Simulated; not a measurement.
# Pr4Pd4Sb4, r2SCAN: a self-consistent calculation at fixed positions

Program: an electronic-structure code (development build), plane waves with its own PAW datasets. The cell is a known structure type with other elements put in, then strained and with its atoms displaced. It was generated, and needn't be a real material.

## Input

Lengths are in Å, energies in eV and positions fractional. Keys for the starting density, mixing and convergence are left out.

```yaml
crystal:
  lattice:
    - [7.433765, -0.139963, -0.018986]
    - [-0.087629, 4.670824, -0.043272]
    - [-0.020266, -0.073776, 8.094798]
  atoms:
    - { symbol: Pr, position: [0.990703, 0.289472, 0.691875] }
    - { symbol: Pr, position: [0.496891, 0.746673, 0.192559] }
    - { symbol: Pr, position: [0.494269, 0.228042, 0.827627] }
    - { symbol: Pr, position: [0.984577, 0.818624, 0.296715] }
    - { symbol: Pd, position: [0.204147, 0.284169, 0.073318] }
    - { symbol: Pd, position: [0.303525, 0.723107, 0.586668] }
    - { symbol: Pd, position: [0.649904, 0.222588, 0.397892] }
    - { symbol: Pd, position: [0.803873, 0.753032, 0.923603] }
    - { symbol: Sb, position: [0.318385, 0.262181, 0.414316] }
    - { symbol: Sb, position: [0.183267, 0.744868, 0.928082] }
    - { symbol: Sb, position: [0.806638, 0.18871, 0.089254] }
    - { symbol: Sb, position: [0.692703, 0.698982, 0.608925] }
kpoints:
  mp_grid: { grid: [3, 4, 3], shift: [0.0, 0.0, 0.0] }
magnetization:
  spin_polarized: false
scf:
  occupations: { method: fermi_dirac, width: 0.0145 }
  lower_state_search: standard
hamiltonian:
  pseudopotentials: { kind: paw }
  xc: r2scan
basis:
  ecutwfc: 500
```

## Result

- Free energy: -81739.3782 eV per cell, -6811.6148 eV per atom (its zero depends on the PAW datasets)
- Energy extrapolated to zero smearing: -81739.3572 eV per cell
- Valence electrons: 184
- k-points at the start of the run: 19
- Spin: not polarised

Electrons near each atom are the smooth valence density's integral over a sphere (radii in Å: Pr 1.40, Pd 1.40, Sb 1.40). The spheres may overlap, only waves up to 11 Å⁻¹ are summed, and the values aren't ionic charges.

| Atom | Electrons |
|---|---|
| Pr 1 | 10.40 |
| Pr 2 | 10.45 |
| Pr 3 | 10.41 |
| Pr 4 | 10.44 |
| Pd 5 | 17.47 |
| Pd 6 | 17.35 |
| Pd 7 | 17.45 |
| Pd 8 | 17.52 |
| Sb 9 | 13.37 |
| Sb 10 | 13.36 |
| Sb 11 | 13.45 |
| Sb 12 | 13.27 |

Long-wave Fourier components of the smooth valence density, as its integral over the cell times exp(-iG·r), in electrons:

| h k l | d, Å | Re | Im |
|---|---|---|---|
| 0 0 1 | 8.094 | 5.67 | -1.59 |
| 1 0 0 | 7.430 | -5.31 | -0.71 |
| 1 0 -1 | 5.489 | 22.1 | -1.58 |
| 1 0 1 | 5.458 | 22.6 | 5.19 |
| 0 1 0 | 4.668 | -0.86 | 0.22 |
| 0 1 -1 | 4.076 | 27.0 | 11.1 |
| 0 0 2 | 4.047 | 23.4 | -0.64 |
| 1 -1 0 | 4.021 | 4.50 | 3.65 |
| 0 1 1 | 4.011 | -18.1 | -7.48 |
| 1 1 0 | 3.887 | -0.75 | 14.6 |
| 2 0 0 | 3.715 | -37.4 | -0.20 |
| 1 -1 1 | 3.620 | 11.4 | 2.00 |
| 1 -1 -1 | 3.583 | 7.41 | 7.81 |
| 1 0 -2 | 3.562 | 8.23 | -2.89 |

This state isn't known to be the ground state.
